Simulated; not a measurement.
# TiCs2Cl6, r2SCAN: a self-consistent calculation at fixed positions

Program: an electronic-structure code (development build), plane waves with its own PAW datasets. The cell is strained, with displaced atoms. It was generated, and needn't be a real material.

## Input

Lengths are in Å, energies in eV and positions fractional. Keys for the starting density, mixing and convergence are left out.

```yaml
crystal:
  lattice:
    - [-0.063719, 5.181168, 5.160655]
    - [5.153649, -0.01742, 5.114356]
    - [5.204036, 5.185256, -0.067807]
  atoms:
    - { symbol: Ti, position: [0.018819, 0.016971, 0.971332] }
    - { symbol: Cs, position: [0.250787, 0.260457, 0.245631] }
    - { symbol: Cs, position: [0.747081, 0.76454, 0.743292] }
    - { symbol: Cl, position: [0.779939, 0.236508, 0.216375] }
    - { symbol: Cl, position: [0.23754, 0.750934, 0.243123] }
    - { symbol: Cl, position: [0.233581, 0.77876, 0.764394] }
    - { symbol: Cl, position: [0.75713, 0.238082, 0.764102] }
    - { symbol: Cl, position: [0.229149, 0.2393, 0.759933] }
    - { symbol: Cl, position: [0.765552, 0.7837, 0.24041] }
kpoints:
  mp_grid: { grid: [3, 3, 3], shift: [0.0, 0.0, 0.0] }
magnetization:
  spin_polarized: false
scf:
  occupations: { method: gaussian, width: 0.011 }
  lower_state_search: "off"
hamiltonian:
  pseudopotentials: { kind: paw }
  xc: r2scan
basis:
  ecutwfc: 500
```

## Result

- Free energy: -20396.3701 eV per cell, -2266.2633 eV per atom (its zero depends on the PAW datasets)
- Energy extrapolated to zero smearing: -20396.3701 eV per cell
- Valence electrons: 72
- k-points at the start of the run: 14
- Spin: not polarised

Electrons near each atom are the smooth valence density's integral over a sphere (radii in Å: Ti 1.40, Cs 1.40, Cl 1.28). The spheres may overlap, only waves up to 11 Å⁻¹ are summed, and the values aren't ionic charges.

| Atom | Electrons |
|---|---|
| Ti 1 | 10.81 |
| Cs 2 | 6.68 |
| Cs 3 | 6.68 |
| Cl 4 | 6.22 |
| Cl 5 | 6.19 |
| Cl 6 | 6.23 |
| Cl 7 | 6.20 |
| Cl 8 | 6.25 |
| Cl 9 | 6.20 |

Long-wave Fourier components of the smooth valence density, as the integral over the cell of the density times exp(-iG·r), in electrons:

| h k l | d, Å | Re | Im |
|---|---|---|---|
| 0 0 1 | 6.041 | 13.1 | 1.69 |
| 1 0 0 | 6.035 | 13.7 | -1.09 |
| 0 1 0 | 5.963 | 13.9 | -1.16 |
| 1 1 1 | 5.937 | 15.0 | -0.56 |
| 0 1 1 | 5.210 | 9.36 | 0.41 |
| 1 0 1 | 5.192 | 8.95 | 0.55 |
| 1 1 0 | 5.170 | 9.08 | -1.14 |
| 1 0 -1 | 3.711 | 7.85 | -1.58 |
| 1 -1 0 | 3.682 | 7.86 | 1.53 |
| 1 1 2 | 3.673 | 7.85 | 0.27 |
| 0 1 -1 | 3.671 | 7.33 | -4.13 |
| 2 1 1 | 3.656 | 7.90 | -2.28 |
| 1 2 1 | 3.630 | 8.22 | 0.11 |
| 1 -1 -1 | 3.159 | 4.67 | -1.19 |

This state isn't known to be the ground state.
